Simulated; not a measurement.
# Cl2B2N2H10, r2SCAN: a self-consistent calculation at fixed positions

Program: an electronic-structure code (development build), plane waves with its own PAW datasets. The cell is a known structure type with other elements put in, at an estimated volume, with no exact symmetry. It was generated, and needn't be a real material.

## Input

Lengths are in Å, energies in eV and positions fractional. Keys for the starting density, mixing and convergence are left out.

```yaml
crystal:
  lattice:
    - [3.43206237, 3.02828829, -0.01149046]
    - [3.42440071, -3.01961788, -0.00318982]
    - [0.01816063, 0.01161947, -8.49834573]
  atoms:
    - { symbol: Cl, position: [0.668606, 0.327814, 0.152081] }
    - { symbol: Cl, position: [0.323846, 0.667715, 0.66347] }
    - { symbol: B, position: [0.861516, 0.153002, 0.972173] }
    - { symbol: B, position: [0.134193, 0.85134, 0.483438] }
    - { symbol: "N", position: [0.111512, 0.899013, 0.044829] }
    - { symbol: "N", position: [0.900473, 0.113975, 0.544683] }
    - { symbol: H, position: [0.965449, 0.316873, 0.922847] }
    - { symbol: H, position: [0.035478, 0.686641, 0.414562] }
    - { symbol: H, position: [0.69736, 0.005553, 0.899607] }
    - { symbol: H, position: [0.318309, 0.981083, 0.409344] }
    - { symbol: H, position: [0.219641, 0.787929, 0.95209] }
    - { symbol: H, position: [0.786356, 0.214615, 0.467442] }
    - { symbol: H, position: [0.997126, 0.737031, 0.127673] }
    - { symbol: H, position: [0.008789, 0.242738, 0.629518] }
    - { symbol: H, position: [0.252664, 0.973043, 0.123164] }
    - { symbol: H, position: [0.732449, 0.021467, 0.609517] }
kpoints:
  mp_grid: { grid: [4, 4, 2], shift: [0.5, 0.0, 0.5] }
magnetization:
  spin_polarized: false
scf:
  occupations: { method: gaussian, width: 0.2156 }
  lower_state_search: "off"
hamiltonian:
  pseudopotentials: { kind: paw }
  xc: r2scan
basis:
  ecutwfc: 500
```

## Result

- Free energy: -3415.7842 eV per cell, -213.4865 eV per atom (its zero depends on the PAW datasets)
- Energy extrapolated to zero smearing: -3415.7842 eV per cell
- Valence electrons: 40
- k-points at the start of the run: 16
- Spin: not polarised

Electrons near each atom are the smooth valence density's integral over a sphere (radii in Å: Cl 1.28, B 1.15, N 1.02, H 0.66). The spheres may overlap, only waves up to 11 Å⁻¹ are summed, and the values aren't ionic charges.

| Atom | Electrons |
|---|---|
| Cl 1 | 6.32 |
| Cl 2 | 6.31 |
| B 3 | 3.68 |
| B 4 | 3.66 |
| N 5 | 5.43 |
| N 6 | 5.59 |
| H 7 | 0.97 |
| H 8 | 0.89 |
| H 9 | 0.78 |
| H 10 | 0.77 |
| H 11 | 0.93 |
| H 12 | 1.14 |
| H 13 | 0.69 |
| H 14 | 0.81 |
| H 15 | 0.95 |
| H 16 | 0.86 |

Long-wave Fourier components of the smooth valence density, as its integral over the cell times exp(-iG·r), in electrons:

| h k l | d, Å | Re | Im |
|---|---|---|---|
| 0 0 1 | 8.498 | 0.31 | 0.45 |
| 1 0 0 | 4.541 | 7.19 | -0.33 |
| 0 1 0 | 4.530 | 6.76 | -0.28 |
| 0 0 2 | 4.249 | 9.62 | -11.4 |
| 1 0 1 | 4.013 | 3.26 | 2.26 |
| 0 1 1 | 3.999 | -3.58 | -2.02 |
| 1 0 -1 | 3.997 | -3.94 | 1.87 |
| 0 1 -1 | 3.996 | 3.44 | -1.83 |
| 1 1 0 | 3.428 | 19.4 | -0.30 |
| 1 1 1 | 3.184 | 0.11 | -0.16 |
| 1 1 -1 | 3.175 | 0.29 | -0.69 |
| 1 0 2 | 3.110 | 8.40 | 1.00 |
| 0 1 2 | 3.100 | 7.80 | 0.17 |
| 0 1 -2 | 3.098 | 8.49 | -1.45 |

This state isn't known to be the ground state.
